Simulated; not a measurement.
# Br6Ag2K2, PBE: a self-consistent calculation at fixed positions

Program: an electronic-structure code (development build), plane waves with its own PAW datasets. The cell is a known structure type with other elements put in, then strained and with its atoms displaced. It was generated, and needn't be a real material.

## Input

Lengths are in Å, energies in eV and positions fractional. Keys for the starting density, mixing and convergence are left out.

```yaml
crystal:
  lattice:
    - [0.018591, 7.027213, -0.093136]
    - [3.054513, -3.576167, 5.307379]
    - [5.226838, 3.598037, -5.330546]
  atoms:
    - { symbol: Br, position: [0.291818, 0.221128, 0.630153] }
    - { symbol: Br, position: [0.706207, 0.797448, 0.356729] }
    - { symbol: Ag, position: [0.024692, 0.008888, 0.998167] }
    - { symbol: K, position: [0.743533, 0.26313, 0.744396] }
    - { symbol: K, position: [0.254382, 0.732987, 0.232164] }
    - { symbol: Ag, position: [0.537363, 0.50456, 0.508576] }
    - { symbol: Br, position: [0.284976, 0.252048, 0.143437] }
    - { symbol: Br, position: [0.203815, 0.73203, 0.827119] }
    - { symbol: Br, position: [0.713812, 0.770061, 0.858861] }
    - { symbol: Br, position: [0.811424, 0.245757, 0.145049] }
kpoints:
  mp_grid: { grid: [3, 3, 3], shift: [0.5, 0.0, 0.0] }
magnetization:
  spin_polarized: false
scf:
  occupations: { method: fermi_dirac }
  lower_state_search: "off"
hamiltonian:
  pseudopotentials: { kind: paw }
  xc: pbe
basis:
  ecutwfc: 420
```

## Result

- Free energy: -34962.4621 eV per cell, -3496.2462 eV per atom (its zero depends on the PAW datasets)
- Energy extrapolated to zero smearing: -34962.4542 eV per cell
- Valence electrons: 98
- k-points at the start of the run: 14
- Spin: not polarised

Electrons near each atom are the smooth valence density's integral over a sphere (radii in Å: Br 1.40, Ag 1.40, K 1.40). The spheres may overlap, only waves up to 11 Å⁻¹ are summed, and the values aren't ionic charges.

| Atom | Electrons |
|---|---|
| Br 1 | 6.37 |
| Br 2 | 6.16 |
| Ag 3 | 18.49 |
| K 4 | 7.80 |
| K 5 | 7.80 |
| Ag 6 | 18.33 |
| Br 7 | 6.34 |
| Br 8 | 6.09 |
| Br 9 | 6.14 |
| Br 10 | 6.12 |

Long-wave Fourier components of the smooth valence density, as its integral over the cell times exp(-iG·r), in electrons:

| h k l | d, Å | Re | Im |
|---|---|---|---|
| 0 0 1 | 7.167 | 6.73 | 1.37 |
| 1 -1 1 | 5.918 | 0.73 | 3.05 |
| 0 1 0 | 5.876 | 1.35 | -0.68 |
| 1 0 0 | 5.774 | -2.11 | 1.10 |
| 1 -1 0 | 5.310 | 27.6 | -2.35 |
| 1 0 1 | 5.309 | 28.2 | -7.26 |
| 0 1 -1 | 5.268 | 26.2 | 0.45 |
| 1 -1 2 | 4.063 | 37.7 | -4.65 |
| 0 1 1 | 4.055 | 33.2 | -1.59 |
| 1 0 -1 | 3.970 | 36.7 | -5.00 |
| 0 0 2 | 3.583 | 10.8 | -3.49 |
| 1 -2 1 | 3.546 | 31.1 | -2.64 |
| 1 0 2 | 3.538 | -8.27 | 2.91 |
| 2 -1 1 | 3.513 | 29.6 | -8.24 |

This state isn't known to be the ground state.
